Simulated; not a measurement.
# Os2As2Cd2O2, PBE0: a self-consistent calculation at fixed positions

Program: an electronic-structure code (development build), plane waves with its own PAW datasets. The cell is a known structure type with other elements put in, then strained and with its atoms displaced. It was generated, and needn't be a real material.

## Input

Lengths are in Å, energies in eV and positions fractional. Keys for the starting density, mixing and convergence are left out.

```yaml
crystal:
  lattice:
    - [3.885519, 0.073594, -0.101744]
    - [0.073594, 3.748509, -0.067651]
    - [-0.222671, -0.148056, 8.302841]
  atoms:
    - { symbol: Os, position: [0.247033, 0.21032, 0.128962] }
    - { symbol: Os, position: [0.769571, 0.717726, 0.869517] }
    - { symbol: As, position: [0.25293, 0.273681, 0.696904] }
    - { symbol: As, position: [0.752245, 0.716485, 0.299539] }
    - { symbol: Cd, position: [0.753982, 0.262702, 0.514857] }
    - { symbol: Cd, position: [0.279711, 0.762846, 0.498372] }
    - { symbol: O, position: [0.758542, 0.270571, 0.997718] }
    - { symbol: O, position: [0.227576, 0.743538, 0.990693] }
kpoints:
  mp_grid: { grid: [3, 3, 1], shift: [0, 0, 0] }
magnetization:
  spin_polarized: false
scf:
  occupations: { method: fermi_dirac }
hamiltonian:
  pseudopotentials: { kind: paw }
  xc: pbe0
basis:
  ecutwfc: 420
```

## Result

The hybrid ran on the mesh above. Its free energy and density were then corrected to a 5×5×2 mesh, by adding the change that a PBE run showed between the two meshes.

- Free energy: -50116.9678 eV per cell, -6264.6210 eV per atom (its zero depends on the PAW datasets)
- Valence electrons: 114
- k-points at the start of the run: 5
- Spin: not polarised

Electrons near each atom are the smooth valence density's integral over a sphere (radii in Å: Os 1.40, As 1.40, Cd 1.40, O 0.95). The spheres may overlap, only waves up to 11 Å⁻¹ are summed, and the values aren't ionic charges.

| Atom | Electrons |
|---|---|
| Os 1 | 14.46 |
| Os 2 | 14.65 |
| As 3 | 14.39 |
| As 4 | 14.22 |
| Cd 5 | 19.30 |
| Cd 6 | 19.28 |
| O 7 | 5.63 |
| O 8 | 5.66 |

Long-wave Fourier components of the smooth valence density, as its integral over the cell times exp(-iG·r), in electrons:

| h k l | d, Å | Re | Im |
|---|---|---|---|
| 0 0 1 | 8.290 | -14.8 | 1.98 |
| 0 0 2 | 4.145 | 21.2 | -2.33 |
| 1 0 0 | 3.879 | 0.03 | 0.22 |
| 0 1 0 | 3.745 | -4.43 | 0.01 |
| 1 0 -1 | 3.586 | -0.24 | -0.59 |
| 0 1 -1 | 3.458 | -6.42 | 3.15 |
| 1 0 1 | 3.446 | 8.94 | 0.53 |
| 0 1 1 | 3.370 | 7.88 | -2.60 |
| 1 0 -2 | 2.909 | 24.6 | -1.42 |
| 0 1 -2 | 2.828 | 32.9 | 3.81 |
| 0 0 3 | 2.764 | -13.5 | 4.38 |
| 1 0 2 | 2.762 | -26.1 | 0.66 |
| 1 1 0 | 2.746 | -1.95 | -7.86 |
| 0 1 2 | 2.732 | -27.8 | -3.84 |

This state isn't known to be the ground state.
